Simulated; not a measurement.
# O2TmRb, RPBE +U: a self-consistent calculation at fixed positions

Program: an electronic-structure code (development build), plane waves with its own PAW datasets. The cell is strained, with displaced atoms. It was generated, and needn't be a real material.

## Input

Lengths are in Å, energies in eV and positions fractional. Keys for the starting density, mixing and convergence are left out.

```yaml
crystal:
  lattice:
    - [1.718283, 2.980415, 0.000184]
    - [-1.721544, 2.982298, 0.000343]
    - [0.000787, -1.986999, 6.47084]
  atoms:
    - { symbol: O, position: [0.215885, 0.235905, 0.660776] }
    - { symbol: O, position: [0.775302, 0.766353, 0.333069] }
    - { symbol: Tm, position: [0.491321, 0.497917, 0.498619] }
    - { symbol: Rb, position: [0.015344, 0.994163, 0.99874] }
kpoints:
  mp_grid: { grid: [6, 6, 3], shift: [0.5, 0.5, 0.0] }
magnetization:
  spin_polarized: true
scf:
  occupations: { method: fermi_dirac }
hamiltonian:
  pseudopotentials: { kind: paw }
  xc: rpbe
  hubbard:
    projectors: all-electron-ortho-atomic
    sites: [{ species: Tm, l: f, u_eff: 2.51 }]
    double_counting: amf
basis:
  ecutwfc: 420
```

## Result

- Free energy: -17341.8973 eV per cell, -4335.4743 eV per atom (its zero depends on the PAW datasets)
- Energy extrapolated to zero smearing: -17341.8973 eV per cell
- Valence electrons: 44
- k-points at the start of the run: 54
- Spin: collinear
- Total spin moment of the cell: about -2.0 μB

Electrons near each atom are the smooth valence density's integral over a sphere (radii in Å: O 0.95, Tm 1.40, Rb 1.40). The spheres may overlap, only waves up to 11 Å⁻¹ are summed, and the values aren't ionic charges. The spin moments are the program's own, from other spheres that don't overlap.

| Atom | Electrons | Spin moment, μB |
|---|---|---|
| O 1 | 5.71 | -0.02 |
| O 2 | 5.70 | -0.02 |
| Tm 3 | 20.98 | -1.92 |
| Rb 4 | 7.52 | 0.00 |

Eigenvalues of the Hubbard occupation matrices (spin up; spin down):

- Tm 3 4f: 0.03 0.06 1.00 1.00 1.00 1.00 1.00; 1.00 1.00 1.00 1.00 1.00 1.00 1.00

Long-wave Fourier components of the smooth valence density, as the integral over the cell of the density times exp(-iG·r), in electrons:

| h k l | d, Å | Re | Im |
|---|---|---|---|
| 0 0 1 | 6.471 | -19.4 | -0.24 |
| 0 0 2 | 3.236 | 16.3 | 0.18 |
| 1 1 -1 | 2.947 | -8.99 | -1.18 |
| 0 1 0 | 2.946 | -10.5 | -0.06 |
| 1 0 0 | 2.944 | -9.65 | -1.19 |
| 1 1 0 | 2.850 | 10.5 | 0.62 |
| 0 1 -1 | 2.849 | 11.0 | 0.39 |
| 1 0 -1 | 2.847 | 10.7 | 0.22 |
| 0 1 1 | 2.540 | 23.9 | 0.53 |
| 1 1 -2 | 2.540 | 23.0 | 0.35 |
| 1 0 1 | 2.538 | 23.3 | 0.88 |
| 1 1 1 | 2.365 | -5.03 | -0.94 |
| 0 1 -2 | 2.364 | -4.31 | -0.17 |
| 1 0 -2 | 2.363 | -4.72 | -0.88 |

This state isn't known to be the ground state. An open f shell has many self-consistent states, and a run often ends in a higher one.
